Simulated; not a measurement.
# Bi2Mn4O8Li2, LDA: a self-consistent calculation at fixed positions

Program: an electronic-structure code (development build), plane waves with its own PAW datasets. The cell is a known structure type with other elements put in, at an estimated volume. It was generated, and needn't be a real material.

## Input

Lengths are in Å, energies in eV and positions fractional. Keys for the starting density, mixing and convergence are left out.

```yaml
crystal:
  lattice:
    - [6.95262046, 0.0, 0.0]
    - [0.0, 6.95262046, 0.0]
    - [0.0, 0.0, 4.3819951]
  atoms:
    - { symbol: Bi, position: [0.25, 0.25, 0.4956] }
    - { symbol: Bi, position: [0.75, 0.75, 0.5044] }
    - { symbol: Mn, position: [0.0, 0.0, 0.0], spin: 4.5 }
    - { symbol: Mn, position: [0.5, 0.0, 0.0], spin: -4.5 }
    - { symbol: Mn, position: [0.5, 0.5, 0.0], spin: 4.5 }
    - { symbol: Mn, position: [0.0, 0.5, 0.0], spin: -4.5 }
    - { symbol: O, position: [0.25, 0.9778, 0.235] }
    - { symbol: O, position: [0.5222, 0.25, 0.235] }
    - { symbol: O, position: [0.25, 0.5222, 0.235] }
    - { symbol: O, position: [0.9778, 0.25, 0.235] }
    - { symbol: O, position: [0.75, 0.0222, 0.765] }
    - { symbol: O, position: [0.0222, 0.75, 0.765] }
    - { symbol: O, position: [0.75, 0.4778, 0.765] }
    - { symbol: O, position: [0.4778, 0.75, 0.765] }
    - { symbol: Li, position: [0.75, 0.25, 0.5] }
    - { symbol: Li, position: [0.25, 0.75, 0.5] }
kpoints:
  mp_grid: { grid: [3, 3, 4], shift: [0.5, 0.5, 0.5] }
magnetization:
  spin_polarized: true
scf:
  occupations: { method: gaussian, width: 0.0299 }
hamiltonian:
  pseudopotentials: { kind: paw }
  xc: lda
basis:
  ecutwfc: 420
```

## Result

- Free energy: -44382.5691 eV per cell, -2773.9106 eV per atom (its zero depends on the PAW datasets)
- Energy extrapolated to zero smearing: -44382.5679 eV per cell
- Valence electrons: 144
- k-points at the start of the run: 8
- Spin: collinear
- Total spin moment of the cell: about 0.0 μB

Electrons near each atom are the smooth valence density's integral over a sphere (radii in Å: Bi 1.40, Mn 1.40, O 0.95, Li 1.40). The spheres may overlap, only waves up to 11 Å⁻¹ are summed, and the values aren't ionic charges. The spin moments are the program's own, from other spheres that don't overlap.

| Atom | Electrons | Spin moment, μB |
|---|---|---|
| Bi 1 | 12.89 | 0.00 |
| Bi 2 | 12.89 | 0.00 |
| Mn 3 | 14.54 | 3.03 |
| Mn 4 | 14.54 | -3.03 |
| Mn 5 | 14.54 | 3.03 |
| Mn 6 | 14.54 | -3.03 |
| O 7 | 5.64 | 0.00 |
| O 8 | 5.64 | 0.00 |
| O 9 | 5.64 | 0.00 |
| O 10 | 5.64 | 0.00 |
| O 11 | 5.64 | 0.00 |
| O 12 | 5.64 | 0.00 |
| O 13 | 5.64 | 0.00 |
| O 14 | 5.64 | 0.00 |
| Li 15 | 3.65 | 0.00 |
| Li 16 | 3.65 | 0.00 |

Long-wave Fourier components of the smooth valence density, as its integral over the cell times exp(-iG·r), in electrons:

| h k l | d, Å | Re | Im |
|---|---|---|---|
| 1 1 0 | 4.916 | -11.8 | 0.00 |
| 1 -1 0 | 4.916 | 11.8 | 0.00 |
| 0 0 1 | 4.382 | 27.2 | 0.00 |
| 0 1 1 | 3.707 | -17.4 | 0.00 |
| 0 1 -1 | 3.707 | 17.4 | 0.00 |
| 1 0 1 | 3.707 | -17.4 | 0.00 |
| 1 0 -1 | 3.707 | 17.4 | 0.00 |
| 0 2 0 | 3.476 | 21.7 | 0.00 |
| 2 0 0 | 3.476 | 21.7 | 0.00 |
| 1 1 1 | 3.271 | 13.5 | 0.00 |
| 1 1 -1 | 3.271 | 13.5 | 0.00 |
| 1 -1 1 | 3.271 | -13.5 | 0.00 |
| 1 -1 -1 | 3.271 | -13.5 | 0.00 |
| 0 2 1 | 2.723 | 56.4 | 0.00 |

This state isn't known to be the ground state.
